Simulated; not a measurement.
# S, r2SCAN: a self-consistent calculation at fixed positions

Program: an electronic-structure code (development build), plane waves with its own PAW datasets. The system is an isolated atom, molecule or cluster in a periodic box.

## Input

Lengths are in Å, energies in eV and positions fractional. Keys for the starting density, mixing and convergence are left out.

```yaml
crystal:
  lattice:
    - [8.918591, 0.0, 0.0]
    - [0.0, 8.918591, 0.0]
    - [0.0, 0.0, 8.918591]
  atoms:
    - { symbol: S, position: [0.5, 0.5, 0.5], spin: 2.0 }
kpoints:
  mp_grid: { grid: [1, 1, 1], shift: [0.0, 0.0, 0.0] }
magnetization:
  spin_polarized: true
scf:
  occupations: { method: methfessel_paxton, width: 0.0226 }
hamiltonian:
  pseudopotentials: { kind: paw }
  xc: r2scan
basis:
  ecutwfc: 500
```

## Result

- Free energy: -902.8613 eV per cell, -902.8613 eV per atom (its zero depends on the PAW datasets)
- Energy extrapolated to zero smearing: -902.8613 eV per cell
- Valence electrons: 6
- k-points at the start of the run: 1 (the crystal's symmetry wasn't imposed)
- Spin: collinear
- Total spin moment of the cell: about 2.0 μB

Electrons near each atom are the smooth valence density's integral over a sphere (radii in Å: S 1.32). The spheres may overlap, only waves up to 11 Å⁻¹ are summed, and the values aren't ionic charges. The spin moments are the program's own, from other spheres that don't overlap.

| Atom | Electrons | Spin moment, μB |
|---|---|---|
| S 1 | 4.71 | 2.00 |

Long-wave Fourier components of the smooth valence density, as its integral over the cell times exp(-iG·r), in electrons:

| h k l | d, Å | Re | Im |
|---|---|---|---|
| 0 0 1 | 8.919 | -5.41 | 0.00 |
| 0 1 0 | 8.919 | -5.41 | 0.00 |
| 1 0 0 | 8.919 | -5.41 | 0.00 |
| 0 1 1 | 6.306 | 4.97 | 0.00 |
| 0 1 -1 | 6.306 | 4.81 | 0.00 |
| 1 0 1 | 6.306 | 4.97 | 0.00 |
| 1 0 -1 | 6.306 | 4.81 | 0.00 |
| 1 1 0 | 6.306 | 4.81 | 0.00 |
| 1 -1 0 | 6.306 | 4.97 | 0.00 |
| 1 1 1 | 5.149 | -4.49 | 0.00 |
| 1 1 -1 | 5.149 | -4.21 | 0.00 |
| 1 -1 1 | 5.149 | -4.49 | 0.00 |
| 1 -1 -1 | 5.149 | -4.49 | 0.00 |
| 0 0 2 | 4.459 | 4.00 | 0.00 |

This state isn't known to be the ground state.
